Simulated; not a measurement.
# CoCs2F6, a composed functional: a self-consistent calculation at fixed positions

Program: an electronic-structure code (development build), plane waves with its own PAW datasets. The cell is a known structure type with other elements put in, at an estimated volume. It was generated, and needn't be a real material.

## Input

Lengths are in Å, energies in eV and positions fractional. Keys for the starting density, mixing and convergence are left out.

```yaml
crystal:
  lattice:
    - [6.280955, 0.0, 0.0]
    - [-3.140478, 5.43947, 0.0]
    - [0.0, 0.0, 5.039576]
  atoms:
    - { symbol: Co, position: [0.0, 0.0, 0.5] }
    - { symbol: Cs, position: [0.6667, 0.3333, 0.19957] }
    - { symbol: Cs, position: [0.3333, 0.6667, 0.80043] }
    - { symbol: F, position: [0.1497, 0.2995, 0.2862] }
    - { symbol: F, position: [0.7005, 0.8502, 0.2862] }
    - { symbol: F, position: [0.1498, 0.8503, 0.2862] }
    - { symbol: F, position: [0.2995, 0.1497, 0.7138] }
    - { symbol: F, position: [0.8502, 0.7005, 0.7138] }
    - { symbol: F, position: [0.8503, 0.1498, 0.7138] }
kpoints:
  mp_grid: { grid: [4, 4, 4], shift: [0.0, 0.0, 0.5] }
magnetization:
  spin_polarized: false
scf:
  occupations: { method: gaussian, width: 0.0228 }
  lower_state_search: "off"
hamiltonian:
  pseudopotentials: { kind: paw }
  xc: { exchange: { slater: 0.15, pbe: 0.85 }, correlation: lyp }
basis:
  ecutwfc: 420
```

## Result

- Free energy: -21214.5537 eV per cell, -2357.1726 eV per atom (its zero depends on the PAW datasets)
- Energy extrapolated to zero smearing: -21214.5471 eV per cell
- Valence electrons: 77
- k-points at the start of the run: 20
- Spin: not polarised

Electrons near each atom are the smooth valence density's integral over a sphere (radii in Å: Co 1.39, Cs 1.40, F 0.96). The spheres may overlap, only waves up to 11 Å⁻¹ are summed, and the values aren't ionic charges.

| Atom | Electrons |
|---|---|
| Co 1 | 16.89 |
| Cs 2 | 6.66 |
| Cs 3 | 6.66 |
| F 4 | 6.60 |
| F 5 | 6.60 |
| F 6 | 6.60 |
| F 7 | 6.60 |
| F 8 | 6.60 |
| F 9 | 6.60 |

Long-wave Fourier components of the smooth valence density, as the integral over the cell of the density times exp(-iG·r), in electrons:

| h k l | d, Å | Re | Im |
|---|---|---|---|
| 1 0 0 | 5.439 | 20.3 | 0.00 |
| 0 1 0 | 5.439 | 20.3 | 0.00 |
| 1 -1 0 | 5.439 | 20.3 | 0.00 |
| 0 0 1 | 5.040 | -19.8 | 0.00 |
| 1 0 1 | 3.697 | -17.7 | 0.00 |
| 1 0 -1 | 3.697 | -16.2 | 0.00 |
| 0 1 1 | 3.697 | -16.2 | 0.00 |
| 0 1 -1 | 3.697 | -17.7 | 0.00 |
| 1 -1 1 | 3.697 | -16.2 | 0.00 |
| 1 -1 -1 | 3.697 | -17.7 | 0.00 |
| 1 1 0 | 3.140 | 8.96 | -0.01 |
| 2 -1 0 | 3.140 | 8.96 | 0.01 |
| 1 -2 0 | 3.140 | 8.96 | -0.01 |
| 2 0 0 | 2.720 | -5.41 | 0.00 |

This state isn't known to be the ground state. Spin polarisation was switched off, and a magnetic state may lie much lower.
